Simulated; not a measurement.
# BiAgSe2, PBE: a self-consistent calculation at fixed positions

Program: an electronic-structure code (development build), plane waves with its own PAW datasets. The cell is a known structure type with other elements put in, then strained and with its atoms displaced. It was generated, and needn't be a real material.

## Input

Lengths are in Å, energies in eV and positions fractional. Keys for the starting density, mixing and convergence are left out.

```yaml
crystal:
  lattice:
    - [3.982116, 0.024223, -0.006703]
    - [-1.97008, 3.435931, 0.054954]
    - [-1.994958, 1.234058, 6.593161]
  atoms:
    - { symbol: Bi, position: [0.473475, 0.503654, 0.47392] }
    - { symbol: Ag, position: [0.982149, 0.995713, 0.986552] }
    - { symbol: Se, position: [0.2596, 0.738042, 0.748518] }
    - { symbol: Se, position: [0.750159, 0.225182, 0.259281] }
kpoints:
  mp_grid: { grid: [5, 5, 3], shift: [0.5, 0.0, 0.5] }
magnetization:
  spin_polarized: false
scf:
  occupations: { method: fermi_dirac }
  lower_state_search: "off"
hamiltonian:
  pseudopotentials: { kind: paw }
  xc: pbe
basis:
  ecutwfc: 420
```

## Result

- Free energy: -30925.5669 eV per cell, -7731.3917 eV per atom (its zero depends on the PAW datasets)
- Energy extrapolated to zero smearing: -30925.5652 eV per cell
- Valence electrons: 66
- k-points at the start of the run: 38
- Spin: not polarised

Electrons near each atom are the smooth valence density's integral over a sphere (radii in Å: Bi 1.40, Ag 1.40, Se 1.40). The spheres may overlap, only waves up to 11 Å⁻¹ are summed, and the values aren't ionic charges.

| Atom | Electrons |
|---|---|
| Bi 1 | 12.84 |
| Ag 2 | 17.94 |
| Se 3 | 15.02 |
| Se 4 | 15.15 |

Long-wave Fourier components of the smooth valence density, as the integral over the cell of the density times exp(-iG·r), in electrons:

| h k l | d, Å | Re | Im |
|---|---|---|---|
| 0 0 1 | 6.570 | 3.66 | -0.54 |
| 1 0 0 | 3.421 | 4.20 | 0.12 |
| 1 -1 -1 | 3.389 | 5.40 | -0.27 |
| 0 1 0 | 3.378 | 5.80 | 0.65 |
| 0 0 2 | 3.285 | -1.57 | 6.14 |
| 0 1 1 | 3.284 | -1.10 | 0.60 |
| 1 0 -1 | 3.258 | -1.00 | 0.54 |
| 1 -1 0 | 3.221 | -1.01 | 6.03 |
| 1 0 1 | 2.851 | 40.0 | 3.63 |
| 1 -1 -2 | 2.839 | 40.3 | -4.07 |
| 0 1 -1 | 2.786 | 39.5 | 0.86 |
| 0 1 2 | 2.634 | 5.32 | 0.23 |
| 1 0 -2 | 2.588 | 6.62 | 0.46 |
| 1 -1 1 | 2.565 | 5.74 | -0.52 |

This state isn't known to be the ground state.
